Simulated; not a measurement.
# Ge8Ba2Ag2, PBE: a self-consistent calculation at fixed positions

Program: an electronic-structure code (development build), plane waves with its own PAW datasets. The cell is a known structure type with other elements put in, then strained and with its atoms displaced. It was generated, and needn't be a real material.

## Input

Lengths are in Å, energies in eV and positions fractional. Keys for the starting density, mixing and convergence are left out.

```yaml
crystal:
  lattice:
    - [5.016997, -0.086925, -0.024167]
    - [2.644168, -7.911189, -0.129754]
    - [0.029971, -0.0935, -6.248033]
  atoms:
    - { symbol: Ge, position: [0.933137, 0.136126, 0.976797] }
    - { symbol: Ge, position: [0.044713, 0.866863, 0.475666] }
    - { symbol: Ge, position: [0.472205, 0.051112, 0.661796] }
    - { symbol: Ge, position: [0.531175, 0.952067, 0.160063] }
    - { symbol: Ge, position: [0.304028, 0.38943, 0.756014] }
    - { symbol: Ge, position: [0.68696, 0.604376, 0.269212] }
    - { symbol: Ge, position: [0.313435, 0.340329, 0.232617] }
    - { symbol: Ge, position: [0.662883, 0.651876, 0.768661] }
    - { symbol: Ba, position: [0.118958, 0.720974, 0.981508] }
    - { symbol: Ba, position: [0.856384, 0.271493, 0.510974] }
    - { symbol: Ag, position: [0.430783, 0.185628, 0.973438] }
    - { symbol: Ag, position: [0.607654, 0.811579, 0.472937] }
kpoints:
  mp_grid: { grid: [4, 3, 3], shift: [0.5, 0.5, 0.0] }
magnetization:
  spin_polarized: false
scf:
  occupations: { method: fermi_dirac }
  lower_state_search: "off"
hamiltonian:
  pseudopotentials: { kind: paw }
  xc: pbe
basis:
  ecutwfc: 420
```

## Result

- Free energy: -61426.7787 eV per cell, -5118.8982 eV per atom (its zero depends on the PAW datasets)
- Energy extrapolated to zero smearing: -61426.6494 eV per cell
- Valence electrons: 170
- k-points at the start of the run: 18
- Spin: not polarised

Electrons near each atom are the smooth valence density's integral over a sphere (radii in Å: Ge 1.40, Ba 1.40, Ag 1.40). The spheres may overlap, only waves up to 11 Å⁻¹ are summed, and the values aren't ionic charges.

| Atom | Electrons |
|---|---|
| Ge 1 | 12.87 |
| Ge 2 | 12.86 |
| Ge 3 | 13.33 |
| Ge 4 | 13.48 |
| Ge 5 | 13.37 |
| Ge 6 | 13.24 |
| Ge 7 | 13.31 |
| Ge 8 | 13.10 |
| Ba 9 | 7.55 |
| Ba 10 | 7.60 |
| Ag 11 | 19.46 |
| Ag 12 | 19.17 |

Long-wave Fourier components of the smooth valence density, as its integral over the cell times exp(-iG·r), in electrons:

| h k l | d, Å | Re | Im |
|---|---|---|---|
| 0 1 0 | 7.862 | 18.2 | -1.11 |
| 0 0 1 | 6.246 | 1.89 | 1.42 |
| 0 1 1 | 4.963 | 7.94 | -31.9 |
| 1 1 0 | 4.826 | -39.2 | 3.94 |
| 0 1 -1 | 4.821 | -9.41 | -30.8 |
| 1 0 0 | 4.731 | -38.5 | 4.62 |
| 0 2 0 | 3.931 | -18.5 | -1.33 |
| 1 1 1 | 3.852 | -5.07 | 15.8 |
| 1 1 -1 | 3.787 | 6.17 | 12.0 |
| 1 0 -1 | 3.772 | -8.54 | -13.3 |
| 1 0 1 | 3.770 | 3.36 | -14.8 |
| 1 2 0 | 3.687 | 22.6 | 2.95 |
| 1 -1 0 | 3.563 | 25.3 | 0.85 |
| 0 2 1 | 3.372 | 14.7 | -34.5 |

This state isn't known to be the ground state.
